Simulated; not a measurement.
# TmSe, PBE +U with spin-orbit coupling: a self-consistent calculation at fixed positions

Program: an electronic-structure code (development build), plane waves with its own PAW datasets. The cell is a known structure type with other elements put in, then strained and with its atoms displaced. It was generated, and needn't be a real material.

## Input

Lengths are in Å, energies in eV and positions fractional. Keys for the starting density, mixing and convergence are left out.

```yaml
crystal:
  lattice:
    - [-0.239923, 2.759405, 2.765209]
    - [2.540387, -0.161345, 2.686631]
    - [2.610419, 2.750858, -0.231377]
  atoms:
    - { symbol: Tm, position: [0.007293, 0.002088, 0.005404] }
    - { symbol: Se, position: [0.479167, 0.513782, 0.505458] }
kpoints:
  mp_grid: { grid: [5, 6, 5], shift: [0.5, 0.5, 0.0] }
magnetization:
  noncollinear: true
  spin_orbit: true
scf:
  occupations: { method: fermi_dirac }
hamiltonian:
  pseudopotentials: { kind: paw_fr }
  xc: pbe
  hubbard:
    projectors: all-electron-ortho-atomic
    sites: [{ species: Tm, l: f, u_eff: 1.07 }]
basis:
  ecutwfc: 420
```

## Result

- Free energy: -18398.9681 eV per cell, -9199.4841 eV per atom (its zero depends on the PAW datasets)
- Energy extrapolated to zero smearing: -18398.8910 eV per cell
- Valence electrons: 39
- k-points at the start of the run: 75
- Spin: spinor wavefunctions, with every site's spin moment under 0.01 μB

Electrons near each atom are the smooth valence density's integral over a sphere (radii in Å: Tm 1.40, Se 1.40). The spheres may overlap, only waves up to 11 Å⁻¹ are summed, and the values aren't ionic charges.

| Atom | Electrons |
|---|---|
| Tm 1 | 21.03 |
| Se 2 | 15.32 |

Eigenvalues of the Hubbard occupation matrices (spin and orbital together):

- Tm 1 4f: 0.43 0.43 0.97 0.97 0.98 0.98 0.98 0.98 0.99 0.99 1.00 1.00 1.00 1.00

Long-wave Fourier components of the smooth valence density, as the integral over the cell of the density times exp(-iG·r), in electrons:

| h k l | d, Å | Re | Im |
|---|---|---|---|
| 1 0 0 | 3.348 | 5.13 | -2.31 |
| 0 0 1 | 3.323 | 5.04 | -0.17 |
| 0 1 0 | 3.212 | 5.03 | 0.78 |
| 1 1 1 | 2.974 | 4.81 | -1.57 |
| 1 0 1 | 2.828 | 25.7 | -0.20 |
| 1 1 0 | 2.824 | 25.7 | -0.43 |
| 0 1 1 | 2.679 | 24.7 | -1.91 |
| 1 0 -1 | 2.065 | 19.9 | 1.18 |
| 0 1 -1 | 2.060 | 20.0 | -0.17 |
| 1 -1 0 | 2.012 | 19.3 | 1.31 |
| 2 1 1 | 1.942 | 18.7 | -0.50 |
| 1 1 2 | 1.884 | 18.1 | -1.56 |
| 1 2 1 | 1.841 | 17.7 | -1.68 |
| 1 1 -1 | 1.771 | 3.48 | -0.78 |

A later search on this cell and these settings reached a state 217 meV per atom lower, so the state above isn't the ground state. An open f shell has many self-consistent states, and a run often ends in a higher one.
